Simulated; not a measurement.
# Sr2Co2O6, a composed functional: a self-consistent calculation at fixed positions

Program: an electronic-structure code (development build), plane waves with its own PAW datasets. The cell is a known structure type with other elements put in, then strained and with its atoms displaced. It was generated, and needn't be a real material.

## Input

Lengths are in Å, energies in eV and positions fractional. Keys for the starting density, mixing and convergence are left out.

```yaml
crystal:
  lattice:
    - [2.759593, 1.643839, 4.40339]
    - [-2.752048, 1.670893, 4.388926]
    - [0.027201, -3.160069, 4.340403]
  atoms:
    - { symbol: Sr, position: [0.231201, 0.242388, 0.272348] }
    - { symbol: Sr, position: [0.723835, 0.738584, 0.77758] }
    - { symbol: Co, position: [0.96231, 0.034522, 0.98591] }
    - { symbol: Co, position: [0.524739, 0.471874, 0.536605] }
    - { symbol: O, position: [0.807681, 0.692071, 0.245404] }
    - { symbol: O, position: [0.240559, 0.834167, 0.683914] }
    - { symbol: O, position: [0.686536, 0.240523, 0.829771] }
    - { symbol: O, position: [0.221679, 0.263224, 0.760711] }
    - { symbol: O, position: [0.719682, 0.225285, 0.295044] }
    - { symbol: O, position: [0.318645, 0.747455, 0.244647] }
kpoints:
  mp_grid: { grid: [2, 2, 2], shift: [0, 0, 0] }
magnetization:
  spin_polarized: false
scf:
  occupations: { method: fermi_dirac }
hamiltonian:
  pseudopotentials: { kind: paw }
  xc:
    exchange: hjs_pbesol
    correlation: pbesol
    exx: { coeff: 0.216, omega: 0.155 }
basis:
  ecutwfc: 420
```

## Result

The hybrid ran on the mesh above. Its free energy and density were then corrected to a 4×4×4 mesh, by adding the change that a PBEsol run showed between the two meshes.

- Free energy: -20585.8980 eV per cell, -2058.5898 eV per atom (its zero depends on the PAW datasets)
- Valence electrons: 90
- k-points at the start of the run: 8
- Spin: not polarised

Electrons near each atom are the smooth valence density's integral over a sphere (radii in Å: Sr 1.40, Co 1.39, O 0.95). The spheres may overlap, only waves up to 11 Å⁻¹ are summed, and the values aren't ionic charges.

| Atom | Electrons |
|---|---|
| Sr 1 | 8.19 |
| Sr 2 | 8.07 |
| Co 3 | 17.65 |
| Co 4 | 17.53 |
| O 5 | 5.59 |
| O 6 | 5.60 |
| O 7 | 5.81 |
| O 8 | 5.61 |
| O 9 | 5.63 |
| O 10 | 5.53 |

Long-wave Fourier components of the smooth valence density, as the integral over the cell of the density times exp(-iG·r), in electrons:

| h k l | d, Å | Re | Im |
|---|---|---|---|
| 0 1 0 | 4.522 | 1.13 | -6.67 |
| 1 0 0 | 4.501 | -2.71 | 5.22 |
| 0 0 1 | 4.488 | 0.13 | 3.52 |
| 1 1 1 | 4.377 | -0.68 | 4.90 |
| 1 1 0 | 3.927 | 24.0 | -2.75 |
| 1 0 1 | 3.864 | 23.4 | 2.67 |
| 0 1 1 | 3.826 | 24.5 | -0.82 |
| 0 1 -1 | 2.786 | 20.7 | -2.26 |
| 1 0 -1 | 2.763 | 22.2 | 6.63 |
| 1 -1 0 | 2.756 | 21.8 | -1.80 |
| 2 1 1 | 2.724 | 23.4 | 4.47 |
| 1 2 1 | 2.719 | 24.0 | -2.20 |
| 1 1 2 | 2.683 | 22.8 | -0.45 |
| 1 1 -1 | 2.378 | -1.13 | -1.81 |

This state isn't known to be the ground state. Spin polarisation was switched off, and a magnetic state may lie much lower.
